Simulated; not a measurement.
# Se4HgIn2, a composed functional: a self-consistent calculation at fixed positions

Program: an electronic-structure code (development build), plane waves with its own PAW datasets. The cell is a known structure type with other elements put in, at an estimated volume, with no exact symmetry. It was generated, and needn't be a real material.

## Input

Lengths are in Å, energies in eV and positions fractional. Keys for the starting density, mixing and convergence are left out.

```yaml
crystal:
  lattice:
    - [0.2697146, 5.66024188, 0.15597221]
    - [5.54459985, 0.2697146, 0.00581576]
    - [2.90120436, 2.80532601, -5.66737819]
  atoms:
    - { symbol: Se, position: [0.368968, 0.384036, 0.707875] }
    - { symbol: Se, position: [0.557933, 0.048886, 0.295461] }
    - { symbol: Se, position: [0.846183, 0.852791, 0.722034] }
    - { symbol: Se, position: [0.167515, 0.601016, 0.223413] }
    - { symbol: Hg, position: [0.034369, 0.996275, 0.051989] }
    - { symbol: In, position: [0.719606, 0.250171, 0.492651] }
    - { symbol: In, position: [0.515204, 0.520667, 0.974642] }
kpoints:
  mp_grid: { grid: [4, 4, 3], shift: [0.0, 0.0, 0.5] }
magnetization:
  spin_polarized: false
scf:
  occupations: { method: fermi_dirac }
  lower_state_search: "off"
hamiltonian:
  pseudopotentials: { kind: paw }
  xc:
    exchange: { pbe: { weight: 1.0, kappa: 0.967, mu: 0.1092 } }
    correlation: { pbe: { weight: 1.0, beta: 0.0355 } }
basis:
  ecutwfc: 420
```

## Result

- Free energy: -46376.6619 eV per cell, -6625.2374 eV per atom (its zero depends on the PAW datasets)
- Energy extrapolated to zero smearing: -46376.6615 eV per cell
- Valence electrons: 110
- k-points at the start of the run: 26
- Spin: not polarised

Electrons near each atom are the smooth valence density's integral over a sphere (radii in Å: Se 1.40, Hg 1.40, In 1.40). The spheres may overlap, only waves up to 11 Å⁻¹ are summed, and the values aren't ionic charges.

| Atom | Electrons |
|---|---|
| Se 1 | 15.25 |
| Se 2 | 15.02 |
| Se 3 | 15.32 |
| Se 4 | 15.57 |
| Hg 5 | 18.83 |
| In 6 | 11.83 |
| In 7 | 11.91 |

Long-wave Fourier components of the smooth valence density, as the integral over the cell of the density times exp(-iG·r), in electrons:

| h k l | d, Å | Re | Im |
|---|---|---|---|
| 0 0 1 | 5.742 | 8.38 | -4.16 |
| 1 0 0 | 5.172 | -3.62 | 1.77 |
| 0 1 1 | 4.983 | 2.81 | 4.58 |
| 0 1 0 | 4.975 | 6.44 | -2.66 |
| 1 0 1 | 4.951 | 3.62 | -17.5 |
| 1 1 1 | 4.149 | 13.0 | -11.7 |
| 1 -1 0 | 3.768 | 15.3 | 2.56 |
| 1 1 0 | 3.427 | 18.5 | 39.4 |
| 1 1 2 | 3.302 | 43.8 | -48.3 |
| 1 0 -1 | 3.251 | 18.5 | -10.2 |
| 1 -1 -1 | 3.207 | 21.6 | -41.7 |
| 0 1 2 | 3.149 | 7.24 | -11.5 |
| 0 1 -1 | 3.144 | -0.05 | 19.6 |
| 1 -1 1 | 3.096 | 26.1 | 39.0 |

This state isn't known to be the ground state.
